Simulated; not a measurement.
# Eu2Bi4Cu4, a composed functional: a self-consistent calculation at fixed positions

Program: an electronic-structure code (development build), plane waves with its own PAW datasets. The cell is a slab in vacuum. It was generated, and needn't be a real material.

## Input

Lengths are in Å, energies in eV and positions fractional. Keys for the starting density, mixing and convergence are left out.

```yaml
crystal:
  lattice:
    - [7.716616, 0.0, 0.0]
    - [-0.076387, 4.759871, 0.0]
    - [0.0, 0.0, 15.330434]
  atoms:
    - { symbol: Eu, position: [0.990576, 0.595696, 0.210506] }
    - { symbol: Eu, position: [0.975432, 0.188803, 0.454317] }
    - { symbol: Bi, position: [0.247428, 0.627681, 0.041194] }
    - { symbol: Bi, position: [0.304444, 0.134321, 0.309827] }
    - { symbol: Bi, position: [0.747647, 0.067269, 0.132826] }
    - { symbol: Bi, position: [0.760845, 0.675837, 0.401177] }
    - { symbol: Cu, position: [0.637379, 0.529217, 0.055887] }
    - { symbol: Cu, position: [0.619737, 0.130166, 0.305309] }
    - { symbol: Cu, position: [0.391307, 0.108732, 0.124677] }
    - { symbol: Cu, position: [0.314067, 0.603477, 0.399711] }
kpoints:
  mp_grid: { grid: [3, 4, 1], shift: [0.0, 0.0, 0.0] }
magnetization:
  spin_polarized: false
scf:
  occupations: { method: fermi_dirac }
  lower_state_search: "off"
hamiltonian:
  pseudopotentials: { kind: paw }
  xc:
    exchange: { pbe: { weight: 1.0, kappa: 0.866, mu: 0.1799 } }
    correlation: { pbe: { weight: 1.0, beta: 0.0451 } }
basis:
  ecutwfc: 420
```

## Result

- Free energy: -93295.0556 eV per cell, -9329.5056 eV per atom (its zero depends on the PAW datasets)
- Energy extrapolated to zero smearing: -93294.0913 eV per cell
- Valence electrons: 170
- k-points at the start of the run: 7
- Spin: not polarised

Electrons near each atom are the smooth valence density's integral over a sphere (radii in Å: Eu 1.40, Bi 1.40, Cu 1.40). The spheres may overlap, only waves up to 11 Å⁻¹ are summed, and the values aren't ionic charges.

| Atom | Electrons |
|---|---|
| Eu 1 | 14.67 |
| Eu 2 | 14.73 |
| Bi 3 | 12.76 |
| Bi 4 | 12.96 |
| Bi 5 | 12.89 |
| Bi 6 | 12.95 |
| Cu 7 | 18.14 |
| Cu 8 | 18.37 |
| Cu 9 | 18.19 |
| Cu 10 | 18.19 |

Long-wave Fourier components of the smooth valence density, as its integral over the cell times exp(-iG·r), in electrons:

| h k l | d, Å | Re | Im |
|---|---|---|---|
| 0 0 1 | 15.330 | 4.36 | -106 |
| 1 0 0 | 7.716 | -19.8 | 2.06 |
| 0 0 2 | 7.665 | 9.81 | 2.22 |
| 1 0 1 | 6.892 | -17.5 | 17.3 |
| 1 0 -1 | 6.892 | -22.5 | -13.5 |
| 1 0 2 | 5.438 | 8.48 | 2.95 |
| 1 0 -2 | 5.438 | -5.08 | -7.63 |
| 0 0 3 | 5.110 | 11.7 | -56.8 |
| 0 1 0 | 4.760 | -6.44 | -9.05 |
| 0 1 1 | 4.546 | -17.3 | -3.15 |
| 0 1 -1 | 4.546 | 5.85 | 10.9 |
| 1 0 3 | 4.260 | -29.9 | 10.2 |
| 1 0 -3 | 4.260 | -25.3 | -21.1 |
| 1 -1 0 | 4.080 | -15.6 | -5.16 |

This state isn't known to be the ground state.
